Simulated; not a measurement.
# ISr2N, PBE with spin-orbit coupling: a self-consistent calculation at fixed positions

Program: an electronic-structure code (development build), plane waves with its own PAW datasets. The cell matches entry 1528373 of the Crystallography Open Database, at 1.009 times its volume per atom.

## Input

Lengths are in Å, energies in eV and positions fractional. Keys for the starting density, mixing and convergence are left out.

```yaml
crystal:
  lattice:
    - [2.011053, 3.483244, 0.0]
    - [-2.011053, 3.483244, 0.0]
    - [-2.011053, 1.161078, 7.72728]
  atoms:
    - { symbol: I, position: [0.0, 0.0, 0.0] }
    - { symbol: Sr, position: [0.2764, 0.4472, 0.8292] }
    - { symbol: Sr, position: [0.7236, 0.5528, 0.1708] }
    - { symbol: "N", position: [0.5, 0.0, 0.5] }
kpoints:
  mp_grid: { grid: [5, 5, 3], shift: [0.0, 0.5, 0.0] }
magnetization:
  noncollinear: true
  spin_orbit: true
scf:
  occupations: { method: fermi_dirac, width: 0.0276 }
hamiltonian:
  pseudopotentials: { kind: paw_fr }
  xc: pbe
basis:
  ecutwfc: 420
```

## Result

- Free energy: -14982.7375 eV per cell, -3745.6844 eV per atom (its zero depends on the PAW datasets)
- Energy extrapolated to zero smearing: -14982.7288 eV per cell
- Valence electrons: 42
- k-points at the start of the run: 24
- Spin: spinor wavefunctions, with every site's spin moment under 0.01 μB

Electrons near each atom are the smooth valence density's integral over a sphere (radii in Å: I 1.40, Sr 1.40, N 1.02). The spheres may overlap, only waves up to 11 Å⁻¹ are summed, and the values aren't ionic charges.

| Atom | Electrons |
|---|---|
| I 1 | 15.72 |
| Sr 2 | 8.44 |
| Sr 3 | 8.44 |
| N 4 | 4.21 |

Long-wave Fourier components of the smooth valence density, as its integral over the cell times exp(-iG·r), in electrons:

| h k l | d, Å | Re | Im |
|---|---|---|---|
| 0 0 1 | 7.727 | 18.8 | 0.00 |
| 0 0 2 | 3.864 | 9.89 | 0.00 |
| 0 1 1 | 3.445 | 5.67 | 0.00 |
| 1 0 0 | 3.445 | 5.68 | 0.00 |
| 1 1 0 | 3.445 | 5.68 | 0.00 |
| 1 0 -1 | 3.336 | 4.77 | 0.00 |
| 1 1 1 | 3.336 | 4.77 | 0.00 |
| 0 1 0 | 3.336 | 4.77 | 0.00 |
| 0 1 2 | 2.986 | 20.6 | 0.00 |
| 1 0 1 | 2.986 | 20.6 | 0.00 |
| 1 1 -1 | 2.986 | 20.6 | 0.00 |
| 1 0 -2 | 2.785 | 0.23 | 0.00 |
| 1 1 2 | 2.785 | 0.23 | 0.00 |
| 0 1 -1 | 2.785 | 0.20 | 0.00 |

A later search on this cell and these settings reached a state 136 meV per atom lower, so the state above isn't the ground state.
